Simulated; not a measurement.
# CV, a composed functional: a self-consistent calculation at fixed positions

Program: an electronic-structure code (development build), plane waves with its own PAW datasets. The cell is a known structure type with other elements put in, at an estimated volume. It was generated, and needn't be a real material.

## Input

Lengths are in Å, energies in eV and positions fractional. Keys for the starting density, mixing and convergence are left out.

```yaml
crystal:
  lattice:
    - [0.0, 2.225485, 2.225485]
    - [2.225485, 0.0, 2.225485]
    - [2.225485, 2.225485, 0.0]
  atoms:
    - { symbol: C, position: [0.0, 0.0, 0.0] }
    - { symbol: V, position: [0.5, 0.5, 0.5], spin: 2.0 }
kpoints:
  mp_grid: { grid: [7, 7, 7], shift: [0, 0, 0] }
magnetization:
  spin_polarized: true
scf:
  occupations: { method: fermi_dirac, width: 0.0196 }
hamiltonian:
  pseudopotentials: { kind: paw }
  xc:
    exchange: pbe
    correlation: pbe
    exx: { coeff: 0.315, omega: 0.12 }
basis:
  ecutwfc: 420
```

## Result

- Free energy: -3161.9559 eV per cell, -1580.9780 eV per atom (its zero depends on the PAW datasets)
- Energy extrapolated to zero smearing: -3161.9559 eV per cell
- Valence electrons: 17
- k-points at the start of the run: 20
- Spin: collinear
- Total spin moment of the cell: about 1.0 μB

Electrons near each atom are the smooth valence density's integral over a sphere (radii in Å: C 1.06, V 1.40). The spheres may overlap, only waves up to 11 Å⁻¹ are summed, and the values aren't ionic charges. The spin moments are the program's own, from other spheres that don't overlap.

| Atom | Electrons | Spin moment, μB |
|---|---|---|
| C 1 | 3.74 | -0.26 |
| V 2 | 12.27 | 1.11 |

Long-wave Fourier components of the smooth valence density, as its integral over the cell times exp(-iG·r), in electrons:

| h k l | d, Å | Re | Im |
|---|---|---|---|
| 0 0 1 | 2.570 | -5.32 | 0.00 |
| 0 1 0 | 2.570 | -5.32 | 0.00 |
| 1 0 0 | 2.570 | -5.32 | 0.00 |
| 1 1 1 | 2.570 | -5.32 | 0.00 |
| 0 1 1 | 2.225 | 7.91 | 0.00 |
| 1 0 1 | 2.225 | 7.77 | 0.00 |
| 1 1 0 | 2.225 | 7.77 | 0.00 |
| 1 2 1 | 1.574 | 4.54 | 0.00 |
| 2 1 1 | 1.574 | 4.52 | 0.00 |
| 0 1 -1 | 1.574 | 4.52 | 0.00 |
| 1 0 -1 | 1.574 | 4.54 | 0.00 |
| 1 1 2 | 1.574 | 4.54 | 0.00 |
| 1 -1 0 | 1.574 | 4.54 | 0.00 |
| 0 1 2 | 1.342 | -2.88 | 0.00 |

This state isn't known to be the ground state.
